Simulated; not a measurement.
# B4Os4, PBE: a self-consistent calculation at fixed positions

Program: an electronic-structure code (development build), plane waves with its own PAW datasets. The cell is a known structure type with other elements put in, then strained and with its atoms displaced. It was generated, and needn't be a real material.

## Input

Lengths are in Å, energies in eV and positions fractional. Keys for the starting density, mixing and convergence are left out.

```yaml
crystal:
  lattice:
    - [4.058154, 0.028088, -0.050032]
    - [0.028088, 4.149888, 0.014547]
    - [-0.050032, 0.014547, 4.179224]
  atoms:
    - { symbol: B, position: [0.850052, 0.861163, 0.867406] }
    - { symbol: B, position: [0.678291, 0.203185, 0.34175] }
    - { symbol: B, position: [0.384801, 0.675269, 0.14007] }
    - { symbol: B, position: [0.185694, 0.371939, 0.662466] }
    - { symbol: Os, position: [0.167067, 0.161233, 0.138039] }
    - { symbol: Os, position: [0.381305, 0.839542, 0.654239] }
    - { symbol: Os, position: [0.630109, 0.378254, 0.880278] }
    - { symbol: Os, position: [0.856008, 0.625723, 0.365345] }
kpoints:
  mp_grid: { grid: [5, 4, 4], shift: [0.0, 0.5, 0.5] }
magnetization:
  spin_polarized: false
scf:
  occupations: { method: fermi_dirac }
  lower_state_search: "off"
hamiltonian:
  pseudopotentials: { kind: paw }
  xc: pbe
basis:
  ecutwfc: 420
```

## Result

- Free energy: -46154.5997 eV per cell, -5769.3250 eV per atom (its zero depends on the PAW datasets)
- Energy extrapolated to zero smearing: -46154.5484 eV per cell
- Valence electrons: 76
- k-points at the start of the run: 40
- Spin: not polarised

Electrons near each atom are the smooth valence density's integral over a sphere (radii in Å: B 1.15, Os 1.40). The spheres may overlap, only waves up to 11 Å⁻¹ are summed, and the values aren't ionic charges.

| Atom | Electrons |
|---|---|
| B 1 | 3.43 |
| B 2 | 3.71 |
| B 3 | 3.78 |
| B 4 | 3.66 |
| Os 5 | 16.05 |
| Os 6 | 16.13 |
| Os 7 | 16.55 |
| Os 8 | 16.23 |

Long-wave Fourier components of the smooth valence density, as the integral over the cell of the density times exp(-iG·r), in electrons:

| h k l | d, Å | Re | Im |
|---|---|---|---|
| 0 0 1 | 4.178 | 2.25 | -0.09 |
| 0 1 0 | 4.149 | -4.74 | 0.13 |
| 1 0 0 | 4.057 | -3.94 | -0.10 |
| 0 1 1 | 2.955 | -2.85 | -14.6 |
| 1 0 -1 | 2.947 | -2.19 | 13.4 |
| 0 1 -1 | 2.934 | 3.50 | -15.8 |
| 1 1 0 | 2.921 | -1.82 | -15.9 |
| 1 -1 0 | 2.881 | 1.50 | -13.1 |
| 1 0 1 | 2.876 | -1.08 | -15.8 |
| 1 1 -1 | 2.408 | 7.45 | -11.3 |
| 1 -1 -1 | 2.397 | 10.8 | 8.09 |
| 1 1 1 | 2.380 | 7.09 | 11.2 |
| 1 -1 1 | 2.348 | 5.88 | -10.7 |
| 0 0 2 | 2.089 | -3.84 | 0.41 |

This state isn't known to be the ground state.
